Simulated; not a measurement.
# Si2Pd2La, PBEsol: a self-consistent calculation at fixed positions

Program: an electronic-structure code (development build), plane waves with its own PAW datasets. The cell is a known structure type with other elements put in, at an estimated volume. It was generated, and needn't be a real material.

## Input

Lengths are in Å, energies in eV and positions fractional. Keys for the starting density, mixing and convergence are left out.

```yaml
crystal:
  lattice:
    - [0.0, 4.204559, 0.0]
    - [4.204559, 0.0, 0.0]
    - [2.102279, 2.102279, -4.819487]
  atoms:
    - { symbol: Si, position: [0.375, 0.375, 0.25] }
    - { symbol: Si, position: [0.625, 0.625, 0.75] }
    - { symbol: Pd, position: [0.75, 0.25, 0.5] }
    - { symbol: Pd, position: [0.25, 0.75, 0.5] }
    - { symbol: La, position: [0.0, 0.0, 0.0] }
kpoints:
  mp_grid: { grid: [5, 5, 4], shift: [0.0, 0.0, 0.0] }
magnetization:
  spin_polarized: false
scf:
  occupations: { method: fermi_dirac, width: 0.1289 }
  lower_state_search: "off"
hamiltonian:
  pseudopotentials: { kind: paw }
  xc: pbesol
basis:
  ecutwfc: 420
```

## Result

- Free energy: -21222.4184 eV per cell, -4244.4837 eV per atom (its zero depends on the PAW datasets)
- Energy extrapolated to zero smearing: -21222.3478 eV per cell
- Valence electrons: 55
- k-points at the start of the run: 33
- Spin: not polarised

Electrons near each atom are the smooth valence density's integral over a sphere (radii in Å: Si 1.40, Pd 1.40, La 1.40). The spheres may overlap, only waves up to 11 Å⁻¹ are summed, and the values aren't ionic charges.

| Atom | Electrons |
|---|---|
| Si 1 | 3.77 |
| Si 2 | 3.77 |
| Pd 3 | 17.65 |
| Pd 4 | 17.65 |
| La 5 | 8.29 |

Long-wave Fourier components of the smooth valence density, as its integral over the cell times exp(-iG·r), in electrons:

| h k l | d, Å | Re | Im |
|---|---|---|---|
| 0 0 1 | 4.819 | -22.9 | 0.00 |
| 0 1 0 | 3.854 | 3.10 | 0.00 |
| 0 1 1 | 3.854 | 3.10 | 0.00 |
| 1 0 0 | 3.854 | 3.10 | 0.00 |
| 1 0 1 | 3.854 | 3.10 | 0.00 |
| 1 -1 0 | 2.973 | -17.1 | 0.00 |
| 1 1 1 | 2.973 | -17.1 | 0.00 |
| 0 1 2 | 2.553 | 3.69 | 0.00 |
| 0 1 -1 | 2.553 | 3.70 | 0.00 |
| 1 0 2 | 2.553 | 3.69 | 0.00 |
| 1 0 -1 | 2.553 | 3.70 | 0.00 |
| 1 1 0 | 2.530 | 22.7 | 0.00 |
| 1 -1 -1 | 2.530 | 22.7 | 0.00 |
| 1 1 2 | 2.530 | 22.7 | 0.00 |

This state isn't known to be the ground state.
